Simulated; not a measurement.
# AgBiSe2, a composed functional: a self-consistent calculation at fixed positions

Program: an electronic-structure code (development build), plane waves with its own PAW datasets. The cell is disordered. It was generated, and needn't be a real material.

## Input

Lengths are in Å, energies in eV and positions fractional. Keys for the starting density, mixing and convergence are left out.

```yaml
crystal:
  lattice:
    - [4.748753, 0.095589, -0.828077]
    - [0.020171, 4.828739, -0.190034]
    - [1.178204, -0.225684, 4.303134]
  atoms:
    - { symbol: Ag, position: [0.924552, 0.109077, 0.01931] }
    - { symbol: Bi, position: [0.465307, 0.06152, 0.557261] }
    - { symbol: Se, position: [0.111625, 0.578864, 0.675749] }
    - { symbol: Se, position: [0.544081, 0.605942, 0.058489] }
kpoints:
  mp_grid: { grid: [4, 4, 4], shift: [0.5, 0.0, 0.0] }
magnetization:
  spin_polarized: false
scf:
  occupations: { method: fermi_dirac }
  lower_state_search: "off"
hamiltonian:
  pseudopotentials: { kind: paw }
  xc: { exchange: slater, correlation: pbe }
basis:
  ecutwfc: 420
```

## Result

- Free energy: -30081.3599 eV per cell, -7520.3400 eV per atom (its zero depends on the PAW datasets)
- Energy extrapolated to zero smearing: -30081.3138 eV per cell
- Valence electrons: 66
- k-points at the start of the run: 32
- Spin: not polarised

Electrons near each atom are the smooth valence density's integral over a sphere (radii in Å: Ag 1.40, Bi 1.40, Se 1.40). The spheres may overlap, only waves up to 11 Å⁻¹ are summed, and the values aren't ionic charges.

| Atom | Electrons |
|---|---|
| Ag 1 | 17.86 |
| Bi 2 | 12.63 |
| Se 3 | 14.70 |
| Se 4 | 14.67 |

Long-wave Fourier components of the smooth valence density, as the integral over the cell of the density times exp(-iG·r), in electrons:

| h k l | d, Å | Re | Im |
|---|---|---|---|
| 0 1 0 | 4.810 | 0.28 | 0.41 |
| 1 0 0 | 4.797 | 0.59 | -0.14 |
| 0 0 1 | 4.429 | 11.7 | 8.86 |
| 1 1 0 | 3.465 | 7.24 | 0.06 |
| 1 0 1 | 3.423 | 15.0 | 21.8 |
| 0 1 -1 | 3.416 | 1.14 | 2.96 |
| 1 -1 0 | 3.332 | -2.37 | 14.2 |
| 0 1 1 | 3.121 | -2.97 | -5.32 |
| 1 0 -1 | 3.108 | -3.67 | 6.34 |
| 1 -1 1 | 2.846 | 26.3 | 2.42 |
| 1 1 1 | 2.735 | 13.0 | -24.6 |
| 1 1 -1 | 2.723 | 36.9 | -6.13 |
| 1 -1 -1 | 2.511 | 19.5 | 29.5 |
| 0 2 0 | 2.405 | 13.5 | -30.9 |

This state isn't known to be the ground state.
